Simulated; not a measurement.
# K2Sb2Ga6, PBE: a self-consistent calculation at fixed positions

Program: an electronic-structure code (development build), plane waves with its own PAW datasets. The cell is a known structure type with other elements put in, then strained and with its atoms displaced. It was generated, and needn't be a real material.

## Input

Lengths are in Å, energies in eV and positions fractional. Keys for the starting density, mixing and convergence are left out.

```yaml
crystal:
  lattice:
    - [2.339403, -5.474623, -0.006197]
    - [2.332006, -2.244985, -5.007672]
    - [5.221319, 5.475473, 0.017952]
  atoms:
    - { symbol: K, position: [0.703658, 0.641248, 0.065087] }
    - { symbol: K, position: [0.289201, 0.351305, 0.93648] }
    - { symbol: Sb, position: [0.326521, 0.838347, 0.483096] }
    - { symbol: Sb, position: [0.659574, 0.172635, 0.514775] }
    - { symbol: Ga, position: [0.717322, 0.791376, 0.646253] }
    - { symbol: Ga, position: [0.124365, 0.109057, 0.667777] }
    - { symbol: Ga, position: [0.426316, 0.461964, 0.647299] }
    - { symbol: Ga, position: [0.234459, 0.215907, 0.341267] }
    - { symbol: Ga, position: [0.860578, 0.908982, 0.336509] }
    - { symbol: Ga, position: [0.557944, 0.526706, 0.323662] }
kpoints:
  mp_grid: { grid: [4, 4, 3], shift: [0.0, 0.5, 0.5] }
magnetization:
  spin_polarized: false
scf:
  occupations: { method: fermi_dirac, width: 0.0609 }
  lower_state_search: "off"
hamiltonian:
  pseudopotentials: { kind: paw }
  xc: pbe
basis:
  ecutwfc: 420
```

## Result

- Free energy: -38721.6665 eV per cell, -3872.1667 eV per atom (its zero depends on the PAW datasets)
- Energy extrapolated to zero smearing: -38721.6383 eV per cell
- Valence electrons: 126
- k-points at the start of the run: 24
- Spin: not polarised

Electrons near each atom are the smooth valence density's integral over a sphere (radii in Å: K 1.40, Sb 1.40, Ga 1.40). The spheres may overlap, only waves up to 11 Å⁻¹ are summed, and the values aren't ionic charges.

| Atom | Electrons |
|---|---|
| K 1 | 8.07 |
| K 2 | 8.03 |
| Sb 3 | 14.48 |
| Sb 4 | 14.40 |
| Ga 5 | 12.97 |
| Ga 6 | 12.46 |
| Ga 7 | 12.77 |
| Ga 8 | 12.74 |
| Ga 9 | 12.53 |
| Ga 10 | 12.57 |

Long-wave Fourier components of the smooth valence density, as its integral over the cell times exp(-iG·r), in electrons:

| h k l | d, Å | Re | Im |
|---|---|---|---|
| 0 0 1 | 6.745 | -50.3 | -1.76 |
| 0 1 0 | 5.007 | 4.80 | -2.54 |
| 1 1 0 | 4.997 | 2.56 | -1.56 |
| 1 0 -1 | 4.992 | 5.46 | 0.94 |
| 1 1 -1 | 4.605 | -15.7 | 1.12 |
| 1 0 0 | 4.594 | -21.5 | -1.06 |
| 0 1 1 | 4.588 | -16.1 | 1.62 |
| 0 1 -1 | 3.622 | -20.2 | -0.20 |
| 1 0 -2 | 3.608 | -20.6 | -3.66 |
| 1 1 1 | 3.606 | -15.9 | -2.79 |
| 0 0 2 | 3.373 | 2.02 | -1.67 |
| 1 1 -2 | 3.191 | 9.55 | 2.11 |
| 1 0 1 | 3.185 | 15.5 | -0.06 |
| 0 1 2 | 3.177 | 10.8 | 3.25 |

This state isn't known to be the ground state.
